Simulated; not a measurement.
# LiGa2Pt, PBE: a self-consistent calculation at fixed positions

Program: an electronic-structure code (development build), plane waves with its own PAW datasets. The cell is a known structure type with other elements put in, then strained and with its atoms displaced. It was generated, and needn't be a real material.

## Input

Lengths are in Å, energies in eV and positions fractional. Keys for the starting density, mixing and convergence are left out.

```yaml
crystal:
  lattice:
    - [0.031493, 2.877241, 3.02282]
    - [3.092351, -0.047664, 3.101977]
    - [3.007419, 2.871467, 0.037267]
  atoms:
    - { symbol: Li, position: [0.008308, 0.977441, 0.01997] }
    - { symbol: Ga, position: [0.22709, 0.254155, 0.266426] }
    - { symbol: Ga, position: [0.743035, 0.760288, 0.743644] }
    - { symbol: Pt, position: [0.510243, 0.478757, 0.512172] }
kpoints:
  mp_grid: { grid: [5, 5, 5], shift: [0.5, 0.0, 0.5] }
magnetization:
  spin_polarized: false
scf:
  occupations: { method: fermi_dirac }
  lower_state_search: "off"
hamiltonian:
  pseudopotentials: { kind: paw }
  xc: pbe
basis:
  ecutwfc: 420
```

## Result

- Free energy: -20295.8637 eV per cell, -5073.9659 eV per atom (its zero depends on the PAW datasets)
- Energy extrapolated to zero smearing: -20295.8427 eV per cell
- Valence electrons: 47
- k-points at the start of the run: 63
- Spin: not polarised

Electrons near each atom are the smooth valence density's integral over a sphere (radii in Å: Li 1.40, Ga 1.40, Pt 1.40). The spheres may overlap, only waves up to 11 Å⁻¹ are summed, and the values aren't ionic charges.

| Atom | Electrons |
|---|---|
| Li 1 | 3.24 |
| Ga 2 | 12.35 |
| Ga 3 | 12.32 |
| Pt 4 | 17.33 |

Long-wave Fourier components of the smooth valence density, as its integral over the cell times exp(-iG·r), in electrons:

| h k l | d, Å | Re | Im |
|---|---|---|---|
| 0 1 0 | 3.532 | -9.91 | -1.39 |
| 1 1 1 | 3.457 | -10.2 | 0.02 |
| 1 0 0 | 3.414 | -9.11 | 0.78 |
| 0 0 1 | 3.404 | -11.5 | 0.71 |
| 1 1 0 | 3.042 | -5.36 | 0.05 |
| 0 1 1 | 3.032 | -5.34 | 2.07 |
| 1 0 1 | 2.898 | -5.59 | -2.93 |
| 1 2 1 | 2.190 | 23.6 | 0.67 |
| 1 -1 0 | 2.114 | 22.5 | 0.35 |
| 0 1 -1 | 2.112 | 22.6 | 1.64 |
| 1 0 -1 | 2.108 | 22.6 | 1.98 |
| 2 1 1 | 2.084 | 22.4 | 0.96 |
| 1 1 2 | 2.077 | 22.4 | -1.01 |
| 1 2 0 | 1.855 | -5.11 | -0.77 |

This state isn't known to be the ground state.
